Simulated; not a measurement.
# Rb4Hg4F12, r2SCAN: a self-consistent calculation at fixed positions

Program: an electronic-structure code (development build), plane waves with its own PAW datasets. The cell is strained, with displaced atoms. It was generated, and needn't be a real material.

## Input

Lengths are in Å, energies in eV and positions fractional. Keys for the starting density, mixing and convergence are left out.

```yaml
crystal:
  lattice:
    - [4.319966, 4.288957, -4.400144]
    - [-4.603449, 4.694019, 4.521723]
    - [4.415074, -0.080952, 4.414301]
  atoms:
    - { symbol: Rb, position: [0.996484, 0.997655, 0.999676] }
    - { symbol: Rb, position: [0.499643, 0.495009, 0.997184] }
    - { symbol: Rb, position: [0.749714, 0.248262, 0.494422] }
    - { symbol: Rb, position: [0.260544, 0.757398, 0.50294] }
    - { symbol: Hg, position: [0.253312, 0.25461, 0.502237] }
    - { symbol: Hg, position: [0.747117, 0.745552, 0.509109] }
    - { symbol: Hg, position: [0.497859, 0.002511, 0.995372] }
    - { symbol: Hg, position: [0.003639, 0.506675, 0.003718] }
    - { symbol: F, position: [0.372745, 0.120537, 0.747345] }
    - { symbol: F, position: [0.873865, 0.624522, 0.749552] }
    - { symbol: F, position: [0.128846, 0.377181, 0.252698] }
    - { symbol: F, position: [0.624185, 0.873657, 0.254398] }
    - { symbol: F, position: [0.001973, 0.001815, 0.499302] }
    - { symbol: F, position: [0.497891, 0.49882, 0.497919] }
    - { symbol: F, position: [0.756468, 0.254437, 0.993656] }
    - { symbol: F, position: [0.248156, 0.749071, 0.001027] }
    - { symbol: F, position: [0.382034, 0.122864, 0.248458] }
    - { symbol: F, position: [0.876408, 0.618861, 0.257721] }
    - { symbol: F, position: [0.126292, 0.375045, 0.75767] }
    - { symbol: F, position: [0.621084, 0.872774, 0.750524] }
kpoints:
  mp_grid: { grid: [3, 3, 3], shift: [0.5, 0.0, 0.0] }
magnetization:
  spin_polarized: false
scf:
  occupations: { method: fermi_dirac }
  lower_state_search: "off"
hamiltonian:
  pseudopotentials: { kind: paw }
  xc: r2scan
basis:
  ecutwfc: 500
```

## Result

- Free energy: -78148.4192 eV per cell, -3907.4210 eV per atom (its zero depends on the PAW datasets)
- Energy extrapolated to zero smearing: -78148.4189 eV per cell
- Valence electrons: 200
- k-points at the start of the run: 14
- Spin: not polarised

Electrons near each atom are the smooth valence density's integral over a sphere (radii in Å: Rb 1.40, Hg 1.40, F 0.96). The spheres may overlap, only waves up to 11 Å⁻¹ are summed, and the values aren't ionic charges.

| Atom | Electrons |
|---|---|
| Rb 1 | 7.44 |
| Rb 2 | 7.44 |
| Rb 3 | 7.44 |
| Rb 4 | 7.44 |
| Hg 5 | 18.51 |
| Hg 6 | 18.51 |
| Hg 7 | 18.51 |
| Hg 8 | 18.54 |
| F 9 | 6.72 |
| F 10 | 6.72 |
| F 11 | 6.72 |
| F 12 | 6.70 |
| F 13 | 6.70 |
| F 14 | 6.72 |
| F 15 | 6.70 |
| F 16 | 6.72 |
| F 17 | 6.72 |
| F 18 | 6.72 |
| F 19 | 6.72 |
| F 20 | 6.72 |

Long-wave Fourier components of the smooth valence density, as the integral over the cell of the density times exp(-iG·r), in electrons:

| h k l | d, Å | Re | Im |
|---|---|---|---|
| 0 1 0 | 7.537 | -0.98 | 0.38 |
| 1 0 0 | 7.095 | -1.26 | -0.82 |
| 1 -1 0 | 6.300 | -0.71 | -0.70 |
| 0 0 1 | 6.242 | -0.34 | 1.45 |
| 0 1 -1 | 4.857 | 1.20 | -1.01 |
| 0 1 1 | 4.758 | -0.62 | 1.03 |
| 1 0 -1 | 4.736 | 1.87 | -0.02 |
| 1 0 1 | 4.638 | 0.97 | -1.43 |
| 1 1 0 | 4.484 | -64.4 | 0.22 |
| 1 -1 -1 | 4.436 | -64.3 | -2.02 |
| 1 -1 1 | 4.432 | -64.2 | 0.82 |
| 1 -2 0 | 3.900 | -1.33 | 0.42 |
| 0 2 0 | 3.768 | 0.91 | -0.51 |
| 2 -1 0 | 3.713 | 0.33 | 0.59 |

This state isn't known to be the ground state.
